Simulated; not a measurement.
# ThTi2O6, PBE: a self-consistent calculation at fixed positions

Program: an electronic-structure code (development build), plane waves with its own PAW datasets. The cell matches entry 9006639 of the Crystallography Open Database, at 1.012 times its volume per atom.

## Input

Lengths are in Å, energies in eV and positions fractional. Keys for the starting density, mixing and convergence are left out.

```yaml
crystal:
  lattice:
    - [0.0, 3.837734, 0.0]
    - [4.92617, -1.918867, 0.0]
    - [-1.523418, 1.918867, -6.184456]
  atoms:
    - { symbol: Th, position: [0.0, 0.0, 0.0] }
    - { symbol: Ti, position: [0.8236, 0.2524, 0.6052] }
    - { symbol: Ti, position: [0.1764, 0.7476, 0.3948] }
    - { symbol: O, position: [0.98, 0.645, 0.685] }
    - { symbol: O, position: [0.02, 0.355, 0.315] }
    - { symbol: O, position: [0.66, 0.205, 0.885] }
    - { symbol: O, position: [0.34, 0.795, 0.115] }
    - { symbol: O, position: [0.283, 0.156, 0.59] }
    - { symbol: O, position: [0.717, 0.844, 0.41] }
kpoints:
  mp_grid: { grid: [5, 4, 3], shift: [0.0, 0.5, 0.0] }
magnetization:
  spin_polarized: false
scf:
  occupations: { method: fermi_dirac, width: 0.075 }
  lower_state_search: "off"
hamiltonian:
  pseudopotentials: { kind: paw }
  xc: pbe
basis:
  ecutwfc: 420
```

## Result

- Free energy: -21652.7094 eV per cell, -2405.8566 eV per atom (its zero depends on the PAW datasets)
- Energy extrapolated to zero smearing: -21652.7094 eV per cell
- Valence electrons: 72
- k-points at the start of the run: 30
- Spin: not polarised

Electrons near each atom are the smooth valence density's integral over a sphere (radii in Å: Th 1.40, Ti 1.40, O 0.95). The spheres may overlap, only waves up to 11 Å⁻¹ are summed, and the values aren't ionic charges.

| Atom | Electrons |
|---|---|
| Th 1 | 8.61 |
| Ti 2 | 12.02 |
| Ti 3 | 12.02 |
| O 4 | 5.77 |
| O 5 | 5.77 |
| O 6 | 5.76 |
| O 7 | 5.76 |
| O 8 | 5.74 |
| O 9 | 5.74 |

Long-wave Fourier components of the smooth valence density, as its integral over the cell times exp(-iG·r), in electrons:

| h k l | d, Å | Re | Im |
|---|---|---|---|
| 0 0 1 | 6.184 | -13.0 | 0.00 |
| 0 1 0 | 4.783 | 9.39 | 0.00 |
| 0 1 -1 | 4.316 | -8.07 | 0.00 |
| 1 0 0 | 3.507 | 14.6 | 0.00 |
| 1 -1 1 | 3.507 | 14.6 | 0.00 |
| 0 1 1 | 3.409 | 17.9 | 0.00 |
| 1 0 1 | 3.344 | -16.7 | 0.00 |
| 1 -1 0 | 3.344 | -16.7 | 0.00 |
| 0 0 2 | 3.092 | 6.42 | 0.00 |
| 0 1 -2 | 2.937 | 16.5 | 0.00 |
| 1 -1 2 | 2.822 | 2.03 | 0.00 |
| 1 0 -1 | 2.822 | 2.03 | 0.00 |
| 1 0 2 | 2.584 | -4.89 | 0.00 |
| 1 -1 -1 | 2.584 | -4.89 | 0.00 |

This state isn't known to be the ground state.
